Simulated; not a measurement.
# La4B8, r2SCAN: a self-consistent calculation at fixed positions

Program: an electronic-structure code (development build), plane waves with its own PAW datasets. The cell is a known structure type with other elements put in, at an estimated volume. It was generated, and needn't be a real material.

## Input

Lengths are in Å, energies in eV and positions fractional. Keys for the starting density, mixing and convergence are left out.

```yaml
crystal:
  lattice:
    - [5.918614, 0.0, 0.0]
    - [0.0, 5.918614, 0.0]
    - [0.0, 0.0, 5.918614]
  atoms:
    - { symbol: La, position: [0.25, 0.25, 0.25] }
    - { symbol: La, position: [0.75, 0.75, 0.25] }
    - { symbol: La, position: [0.25, 0.75, 0.75] }
    - { symbol: La, position: [0.75, 0.25, 0.75] }
    - { symbol: B, position: [0.9, 0.9, 0.9] }
    - { symbol: B, position: [0.1, 0.1, 0.9] }
    - { symbol: B, position: [0.9, 0.1, 0.1] }
    - { symbol: B, position: [0.1, 0.9, 0.1] }
    - { symbol: B, position: [0.6, 0.6, 0.6] }
    - { symbol: B, position: [0.4, 0.4, 0.6] }
    - { symbol: B, position: [0.6, 0.4, 0.4] }
    - { symbol: B, position: [0.4, 0.6, 0.4] }
kpoints:
  mp_grid: { grid: [3, 3, 3], shift: [0.0, 0.0, 0.0] }
magnetization:
  spin_polarized: false
scf:
  occupations: { method: fermi_dirac }
  lower_state_search: "off"
hamiltonian:
  pseudopotentials: { kind: paw }
  xc: r2scan
basis:
  ecutwfc: 500
```

## Result

- Free energy: -26299.2121 eV per cell, -2191.6010 eV per atom (its zero depends on the PAW datasets)
- Energy extrapolated to zero smearing: -26299.0991 eV per cell
- Valence electrons: 68
- k-points at the start of the run: 4
- Spin: not polarised

Electrons near each atom are the smooth valence density's integral over a sphere (radii in Å: La 1.40, B 1.15). The spheres may overlap, only waves up to 11 Å⁻¹ are summed, and the values aren't ionic charges.

| Atom | Electrons |
|---|---|
| La 1 | 8.60 |
| La 2 | 8.60 |
| La 3 | 8.60 |
| La 4 | 8.60 |
| B 5 | 3.55 |
| B 6 | 3.55 |
| B 7 | 3.55 |
| B 8 | 3.55 |
| B 9 | 3.55 |
| B 10 | 3.55 |
| B 11 | 3.55 |
| B 12 | 3.55 |

Long-wave Fourier components of the smooth valence density, as its integral over the cell times exp(-iG·r), in electrons:

| h k l | d, Å | Re | Im |
|---|---|---|---|
| 0 1 1 | 4.185 | 11.3 | 0.00 |
| 0 1 -1 | 4.185 | 11.3 | 0.00 |
| 1 0 1 | 4.185 | 11.3 | 0.00 |
| 1 0 -1 | 4.185 | 11.3 | 0.00 |
| 1 1 0 | 4.185 | 11.3 | 0.00 |
| 1 -1 0 | 4.185 | 11.3 | 0.00 |
| 1 1 1 | 3.417 | 0.00 | 16.8 |
| 1 1 -1 | 3.417 | 0.00 | -16.8 |
| 1 -1 1 | 3.417 | 0.00 | -16.8 |
| 1 -1 -1 | 3.417 | 0.00 | 16.8 |
| 0 0 2 | 2.959 | -12.7 | 0.00 |
| 0 2 0 | 2.959 | -12.7 | 0.00 |
| 2 0 0 | 2.959 | -12.7 | 0.00 |
| 1 1 2 | 2.416 | 1.22 | 0.00 |

This state isn't known to be the ground state.
